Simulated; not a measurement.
# Ta2Se4Pb2, PBEsol: a self-consistent calculation at fixed positions

Program: an electronic-structure code (development build), plane waves with its own PAW datasets. The cell is strained, with displaced atoms. It was generated, and needn't be a real material.

## Input

Lengths are in Å, energies in eV and positions fractional. Keys for the starting density, mixing and convergence are left out.

```yaml
crystal:
  lattice:
    - [4.956261, 2.941483, 0.032705]
    - [-1.699735, 3.024012, 0.010452]
    - [3.35824, 0.008999, 9.340663]
  atoms:
    - { symbol: Ta, position: [0.438593, 0.239003, 0.494404] }
    - { symbol: Ta, position: [0.922759, 0.760238, 0.513017] }
    - { symbol: Se, position: [0.34429, 0.651473, 0.319834] }
    - { symbol: Se, position: [0.847067, 0.137593, 0.308678] }
    - { symbol: Se, position: [0.150698, 0.881541, 0.680732] }
    - { symbol: Se, position: [0.638299, 0.292924, 0.691822] }
    - { symbol: Pb, position: [0.997713, 0.97507, 0.977343] }
    - { symbol: Pb, position: [0.509037, 0.522773, 0.993475] }
kpoints:
  mp_grid: { grid: [4, 5, 2], shift: [0.0, 0.5, 0.0] }
magnetization:
  spin_polarized: false
scf:
  occupations: { method: fermi_dirac }
  lower_state_search: "off"
hamiltonian:
  pseudopotentials: { kind: paw }
  xc: pbesol
basis:
  ecutwfc: 420
```

## Result

- Free energy: -64824.3191 eV per cell, -8103.0399 eV per atom (its zero depends on the PAW datasets)
- Energy extrapolated to zero smearing: -64824.2747 eV per cell
- Valence electrons: 118
- k-points at the start of the run: 22
- Spin: not polarised

Electrons near each atom are the smooth valence density's integral over a sphere (radii in Å: Ta 1.40, Se 1.40, Pb 1.40). The spheres may overlap, only waves up to 11 Å⁻¹ are summed, and the values aren't ionic charges.

| Atom | Electrons |
|---|---|
| Ta 1 | 11.31 |
| Ta 2 | 11.26 |
| Se 3 | 15.19 |
| Se 4 | 15.12 |
| Se 5 | 15.31 |
| Se 6 | 15.25 |
| Pb 7 | 11.99 |
| Pb 8 | 11.98 |

Long-wave Fourier components of the smooth valence density, as the integral over the cell of the density times exp(-iG·r), in electrons:

| h k l | d, Å | Re | Im |
|---|---|---|---|
| 0 0 1 | 9.329 | -22.1 | 2.93 |
| 1 0 1 | 5.522 | 0.53 | 2.42 |
| 1 0 0 | 5.488 | -1.08 | 0.93 |
| 0 0 2 | 4.665 | 2.16 | 3.04 |
| 1 0 2 | 4.250 | 0.18 | -0.84 |
| 1 0 -1 | 4.204 | 0.57 | 0.92 |
| 0 1 0 | 3.413 | 7.31 | -0.21 |
| 0 1 -1 | 3.406 | -6.04 | -2.48 |
| 1 0 3 | 3.148 | -2.04 | 5.43 |
| 1 0 -2 | 3.116 | -0.60 | 0.35 |
| 0 0 3 | 3.110 | 43.0 | 4.90 |
| 0 1 1 | 3.037 | -0.78 | 6.57 |
| 0 1 -2 | 3.021 | -2.09 | 8.54 |
| 1 1 0 | 3.003 | 51.3 | 15.4 |

This state isn't known to be the ground state.
